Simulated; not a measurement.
# O3LaMn, a composed functional: a self-consistent calculation at fixed positions

Program: an electronic-structure code (development build), plane waves with its own PAW datasets. The cell is a known structure type with other elements put in, at an estimated volume. It was generated, and needn't be a real material.

## Input

Lengths are in Å, energies in eV and positions fractional. Keys for the starting density, mixing and convergence are left out.

```yaml
crystal:
  lattice:
    - [3.918942, 0.0, 0.0]
    - [0.0, 3.918942, 0.0]
    - [0.0, 0.0, 3.918942]
  atoms:
    - { symbol: O, position: [0.5, 0.5, 0.0] }
    - { symbol: O, position: [0.0, 0.5, 0.5] }
    - { symbol: O, position: [0.5, 0.0, 0.5] }
    - { symbol: La, position: [0.0, 0.0, 0.0] }
    - { symbol: Mn, position: [0.5, 0.5, 0.5], spin: 4.5 }
kpoints:
  mp_grid: { grid: [3, 3, 3], shift: [0, 0, 0] }
magnetization:
  spin_polarized: true
scf:
  occupations: { method: fermi_dirac }
hamiltonian:
  pseudopotentials: { kind: paw }
  xc:
    exchange: pbe
    correlation: pbe
    exx: { coeff: 0.362, omega: 0.282 }
basis:
  ecutwfc: 420
```

## Result

The hybrid ran on the mesh above. Its free energy and density were then corrected to a 5×5×5 mesh, by adding the change that a PBE run showed between the two meshes.

- Free energy: -11861.7350 eV per cell, -2372.3470 eV per atom (its zero depends on the PAW datasets)
- Valence electrons: 44
- k-points at the start of the run: 4
- Spin: collinear
- Total spin moment of the cell: about 4.2 μB

Electrons near each atom are the smooth valence density's integral over a sphere (radii in Å: O 0.95, La 1.40, Mn 1.40). The spheres may overlap, only waves up to 11 Å⁻¹ are summed, and the values aren't ionic charges. The spin moments are the program's own, from other spheres that don't overlap.

| Atom | Electrons | Spin moment, μB |
|---|---|---|
| O 1 | 5.77 | -0.03 |
| O 2 | 5.77 | -0.03 |
| O 3 | 5.77 | -0.03 |
| La 4 | 7.97 | 0.01 |
| Mn 5 | 15.35 | 3.55 |

Long-wave Fourier components of the smooth valence density, as its integral over the cell times exp(-iG·r), in electrons:

| h k l | d, Å | Re | Im |
|---|---|---|---|
| 0 0 1 | 3.919 | -11.2 | 0.00 |
| 0 1 0 | 3.919 | -11.2 | 0.00 |
| 1 0 0 | 3.919 | -11.2 | 0.00 |
| 0 1 1 | 2.771 | 8.85 | 0.00 |
| 0 1 -1 | 2.771 | 8.85 | 0.00 |
| 1 0 1 | 2.771 | 8.85 | 0.00 |
| 1 0 -1 | 2.771 | 8.85 | 0.00 |
| 1 1 0 | 2.771 | 8.85 | 0.00 |
| 1 -1 0 | 2.771 | 8.85 | 0.00 |
| 1 1 1 | 2.263 | 4.45 | 0.00 |
| 1 1 -1 | 2.263 | 4.45 | 0.00 |
| 1 -1 1 | 2.263 | 4.45 | 0.00 |
| 1 -1 -1 | 2.263 | 4.45 | 0.00 |
| 0 0 2 | 1.960 | 17.5 | 0.00 |

This state isn't known to be the ground state.
